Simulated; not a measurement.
# Se2CeCs, r2SCAN: a self-consistent calculation at fixed positions

Program: an electronic-structure code (development build), plane waves with its own PAW datasets. The cell is a known structure type with other elements put in, at an estimated volume. It was generated, and needn't be a real material.

## Input

Lengths are in Å, energies in eV and positions fractional. Keys for the starting density, mixing and convergence are left out.

```yaml
crystal:
  lattice:
    - [2.192741, 3.797935, 0.0]
    - [-2.192741, 3.797935, 0.0]
    - [-2.192741, 1.265975, 7.882061]
  atoms:
    - { symbol: Se, position: [0.2345, 0.531, 0.7035] }
    - { symbol: Se, position: [0.7655, 0.469, 0.2965] }
    - { symbol: Ce, position: [0.5, 0.0, 0.5] }
    - { symbol: Cs, position: [0.0, 0.0, 0.0] }
kpoints:
  mp_grid: { grid: [5, 5, 3], shift: [0.0, 0.0, 0.5] }
magnetization:
  spin_polarized: false
scf:
  occupations: { method: fermi_dirac }
  lower_state_search: standard
hamiltonian:
  pseudopotentials: { kind: paw }
  xc: r2scan
basis:
  ecutwfc: 500
```

## Result

- Free energy: -23239.3751 eV per cell, -5809.8438 eV per atom (its zero depends on the PAW datasets)
- Energy extrapolated to zero smearing: -23239.2405 eV per cell
- Valence electrons: 53
- k-points at the start of the run: 24
- Spin: not polarised

Electrons near each atom are the smooth valence density's integral over a sphere (radii in Å: Se 1.40, Ce 1.40, Cs 1.40). The spheres may overlap, only waves up to 11 Å⁻¹ are summed, and the values aren't ionic charges.

| Atom | Electrons |
|---|---|
| Se 1 | 15.13 |
| Se 2 | 15.13 |
| Ce 3 | 9.20 |
| Cs 4 | 6.73 |

Long-wave Fourier components of the smooth valence density, as the integral over the cell of the density times exp(-iG·r), in electrons:

| h k l | d, Å | Re | Im |
|---|---|---|---|
| 0 0 1 | 7.882 | -11.4 | 0.00 |
| 0 0 2 | 3.941 | -10.1 | 0.00 |
| 0 1 1 | 3.750 | 0.61 | 0.00 |
| 1 0 0 | 3.750 | 0.61 | 0.00 |
| 1 1 0 | 3.750 | 0.61 | 0.00 |
| 0 1 0 | 3.616 | -14.0 | 0.00 |
| 1 0 -1 | 3.616 | -14.0 | 0.00 |
| 1 1 1 | 3.616 | -14.0 | 0.00 |
| 1 0 1 | 3.195 | 29.6 | 0.00 |
| 0 1 2 | 3.195 | 29.6 | 0.00 |
| 1 1 -1 | 3.195 | 29.6 | 0.00 |
| 0 1 -1 | 2.961 | 8.59 | 0.00 |
| 1 0 -2 | 2.961 | 8.59 | 0.00 |
| 1 1 2 | 2.961 | 8.59 | 0.00 |

This state isn't known to be the ground state. Spin polarisation was switched off, and a magnetic state may lie much lower.
